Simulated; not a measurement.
# Cl4Be2Br, a composed functional: a self-consistent calculation at fixed positions

Program: an electronic-structure code (development build), plane waves with its own PAW datasets. The cell is a crystal's, with a point defect. It was generated, and needn't be a real material.

## Input

Lengths are in Å, energies in eV and positions fractional. Keys for the starting density, mixing and convergence are left out.

```yaml
crystal:
  lattice:
    - [0.037401, 0.036297, 5.535424]
    - [5.632037, 0.004467, 0.037816]
    - [2.801462, 5.174484, -2.714754]
  atoms:
    - { symbol: Cl, position: [0.108885, 0.095487, 0.217454] }
    - { symbol: Cl, position: [0.878197, 0.92936, 0.7696] }
    - { symbol: Cl, position: [0.390179, 0.336825, 0.76446] }
    - { symbol: Cl, position: [0.613221, 0.693127, 0.219726] }
    - { symbol: Be, position: [0.265995, 0.980167, 0.012337] }
    - { symbol: Be, position: [0.745341, 0.007244, 0.989536] }
    - { symbol: Br, position: [0.469889, 0.750565, 0.738585] }
kpoints:
  mp_grid: { grid: [4, 4, 4], shift: [0.0, 0.0, 0.0] }
magnetization:
  spin_polarized: false
scf:
  occupations: { method: methfessel_paxton, width: 0.0106 }
  lower_state_search: "off"
hamiltonian:
  pseudopotentials: { kind: paw }
  xc: { exchange: { rpw86: 0.65, slater: 0.35 }, correlation: pbe }
total_charge: -1
basis:
  ecutwfc: 420
```

## Result

- Free energy: -7226.0561 eV per cell, -1032.2937 eV per atom (its zero depends on the PAW datasets)
- Energy extrapolated to zero smearing: -7226.0561 eV per cell
- Valence electrons: 40
- k-points at the start of the run: 36
- Spin: not polarised

Electrons near each atom are the smooth valence density's integral over a sphere (radii in Å: Cl 1.28, Be 1.31, Br 1.40). The spheres may overlap, only waves up to 11 Å⁻¹ are summed, and the values aren't ionic charges.

| Atom | Electrons |
|---|---|
| Cl 1 | 6.28 |
| Cl 2 | 6.36 |
| Cl 3 | 6.37 |
| Cl 4 | 6.33 |
| Be 5 | 2.12 |
| Be 6 | 2.22 |
| Br 7 | 6.47 |

Long-wave Fourier components of the smooth valence density, as its integral over the cell times exp(-iG·r), in electrons:

| h k l | d, Å | Re | Im |
|---|---|---|---|
| 0 0 1 | 5.190 | 5.39 | 5.67 |
| 0 1 1 | 4.953 | 2.31 | -0.50 |
| 0 1 0 | 4.947 | 7.03 | 4.97 |
| 1 0 0 | 4.911 | -5.40 | -0.61 |
| 1 0 -1 | 4.857 | -0.27 | 5.57 |
| 1 1 0 | 3.974 | 1.49 | -4.27 |
| 1 -1 -1 | 3.921 | 4.81 | 0.76 |
| 1 1 1 | 3.171 | -11.0 | 1.21 |
| 1 -1 0 | 3.141 | 13.2 | 4.50 |
| 1 1 -1 | 3.140 | 11.0 | -1.96 |
| 1 -1 -2 | 3.116 | -13.4 | -3.25 |
| 1 0 1 | 2.951 | 0.74 | -2.87 |
| 0 1 2 | 2.950 | -1.03 | -2.74 |
| 0 1 -1 | 2.946 | 1.48 | 0.10 |

This state isn't known to be the ground state.
